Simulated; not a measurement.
# N2H4Mg, r2SCAN: a self-consistent calculation at fixed positions

Program: an electronic-structure code (development build), plane waves with its own PAW datasets. The cell is a known structure type with other elements put in, at an estimated volume. It was generated, and needn't be a real material.

## Input

Lengths are in Å, energies in eV and positions fractional. Keys for the starting density, mixing and convergence are left out.

```yaml
crystal:
  lattice:
    - [0.0, 3.302059, 0.0]
    - [3.302059, 0.0, 0.0]
    - [1.65103, 1.65103, -5.636504]
  atoms:
    - { symbol: "N", position: [0.358, 0.358, 0.284] }
    - { symbol: "N", position: [0.642, 0.642, 0.716] }
    - { symbol: H, position: [0.5, 0.0, 0.0] }
    - { symbol: H, position: [0.0, 0.5, 0.0] }
    - { symbol: Mg, position: [0.0, 0.0, 0.0] }
    - { symbol: H, position: [0.137, 0.137, 0.726] }
    - { symbol: H, position: [0.863, 0.863, 0.274] }
kpoints:
  mp_grid: { grid: [6, 6, 3], shift: [0.0, 0.0, 0.5] }
magnetization:
  spin_polarized: false
scf:
  occupations: { method: fermi_dirac }
  lower_state_search: "off"
hamiltonian:
  pseudopotentials: { kind: paw }
  xc: r2scan
basis:
  ecutwfc: 500
```

## Result

- Free energy: -2742.2592 eV per cell, -391.7513 eV per atom (its zero depends on the PAW datasets)
- Energy extrapolated to zero smearing: -2742.1767 eV per cell
- Valence electrons: 24
- k-points at the start of the run: 34
- Spin: not polarised

Electrons near each atom are the smooth valence density's integral over a sphere (radii in Å: N 1.02, H 0.66, Mg 1.40). The spheres may overlap, only waves up to 11 Å⁻¹ are summed, and the values aren't ionic charges.

| Atom | Electrons |
|---|---|
| N 1 | 4.09 |
| N 2 | 4.09 |
| H 3 | 0.65 |
| H 4 | 0.65 |
| Mg 5 | 9.95 |
| H 6 | 0.53 |
| H 7 | 0.53 |

Long-wave Fourier components of the smooth valence density, as its integral over the cell times exp(-iG·r), in electrons:

| h k l | d, Å | Re | Im |
|---|---|---|---|
| 0 0 1 | 5.636 | 8.35 | 0.00 |
| 0 1 0 | 3.169 | 3.91 | 0.00 |
| 0 1 1 | 3.169 | 3.91 | 0.00 |
| 1 0 0 | 3.169 | 3.91 | 0.00 |
| 1 0 1 | 3.169 | 3.91 | 0.00 |
| 0 0 2 | 2.818 | 1.62 | 0.00 |
| 0 1 2 | 2.480 | 10.2 | 0.00 |
| 0 1 -1 | 2.480 | 10.2 | 0.00 |
| 1 0 2 | 2.480 | 10.2 | 0.00 |
| 1 0 -1 | 2.480 | 10.2 | 0.00 |
| 1 1 1 | 2.335 | 10.9 | 0.00 |
| 1 -1 0 | 2.335 | 10.9 | 0.00 |
| 1 1 0 | 2.157 | 4.05 | 0.00 |
| 1 1 2 | 2.157 | 4.05 | 0.00 |

This state isn't known to be the ground state.
